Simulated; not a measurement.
# Cl6Rb2Pd, r2SCAN: a self-consistent calculation at fixed positions

Program: an electronic-structure code (development build), plane waves with its own PAW datasets. The cell is a known structure type with other elements put in, then strained and with its atoms displaced. It was generated, and needn't be a real material.

## Input

Lengths are in Å, energies in eV and positions fractional. Keys for the starting density, mixing and convergence are left out.

```yaml
crystal:
  lattice:
    - [0.055611, 4.980843, 4.922735]
    - [5.021423, -0.046466, 5.024813]
    - [4.898495, 4.959992, 0.076462]
  atoms:
    - { symbol: Cl, position: [0.765554, 0.241523, 0.233307] }
    - { symbol: Cl, position: [0.228306, 0.766682, 0.241912] }
    - { symbol: Cl, position: [0.237651, 0.76064, 0.760713] }
    - { symbol: Cl, position: [0.756754, 0.239735, 0.763944] }
    - { symbol: Cl, position: [0.252936, 0.241018, 0.754191] }
    - { symbol: Cl, position: [0.762872, 0.763864, 0.232458] }
    - { symbol: Rb, position: [0.238986, 0.247785, 0.262076] }
    - { symbol: Rb, position: [0.758467, 0.747766, 0.743737] }
    - { symbol: Pd, position: [0.995629, 0.00792, 0.995757] }
kpoints:
  mp_grid: { grid: [3, 3, 3], shift: [0.5, 0.5, 0.0] }
magnetization:
  spin_polarized: false
scf:
  occupations: { method: fermi_dirac }
  lower_state_search: "off"
hamiltonian:
  pseudopotentials: { kind: paw }
  xc: r2scan
basis:
  ecutwfc: 500
```

## Result

- Free energy: -20055.5760 eV per cell, -2228.3973 eV per atom (its zero depends on the PAW datasets)
- Energy extrapolated to zero smearing: -20055.5751 eV per cell
- Valence electrons: 78
- k-points at the start of the run: 14
- Spin: not polarised

Electrons near each atom are the smooth valence density's integral over a sphere (radii in Å: Cl 1.28, Rb 1.40, Pd 1.40). The spheres may overlap, only waves up to 11 Å⁻¹ are summed, and the values aren't ionic charges.

| Atom | Electrons |
|---|---|
| Cl 1 | 6.20 |
| Cl 2 | 6.18 |
| Cl 3 | 6.18 |
| Cl 4 | 6.19 |
| Cl 5 | 6.16 |
| Cl 6 | 6.18 |
| Rb 7 | 7.45 |
| Rb 8 | 7.45 |
| Pd 9 | 17.32 |

Long-wave Fourier components of the smooth valence density, as the integral over the cell of the density times exp(-iG·r), in electrons:

| h k l | d, Å | Re | Im |
|---|---|---|---|
| 0 1 0 | 5.825 | 18.2 | -0.81 |
| 1 1 1 | 5.753 | 17.5 | 0.06 |
| 1 0 0 | 5.665 | 18.8 | 0.42 |
| 0 0 1 | 5.634 | 17.3 | 0.48 |
| 1 0 1 | 4.993 | 13.0 | 0.65 |
| 1 1 0 | 4.933 | 12.9 | 0.20 |
| 0 1 1 | 4.929 | 12.9 | -0.55 |
| 1 2 1 | 3.552 | 14.2 | -0.14 |
| 1 -1 0 | 3.532 | 14.3 | 0.11 |
| 0 1 -1 | 3.518 | 14.2 | -0.37 |
| 2 1 1 | 3.501 | 14.2 | 0.61 |
| 1 1 2 | 3.485 | 14.1 | 0.32 |
| 1 0 -1 | 3.426 | 14.0 | 1.79 |
| 1 -1 1 | 3.030 | 11.0 | 1.12 |

This state isn't known to be the ground state.
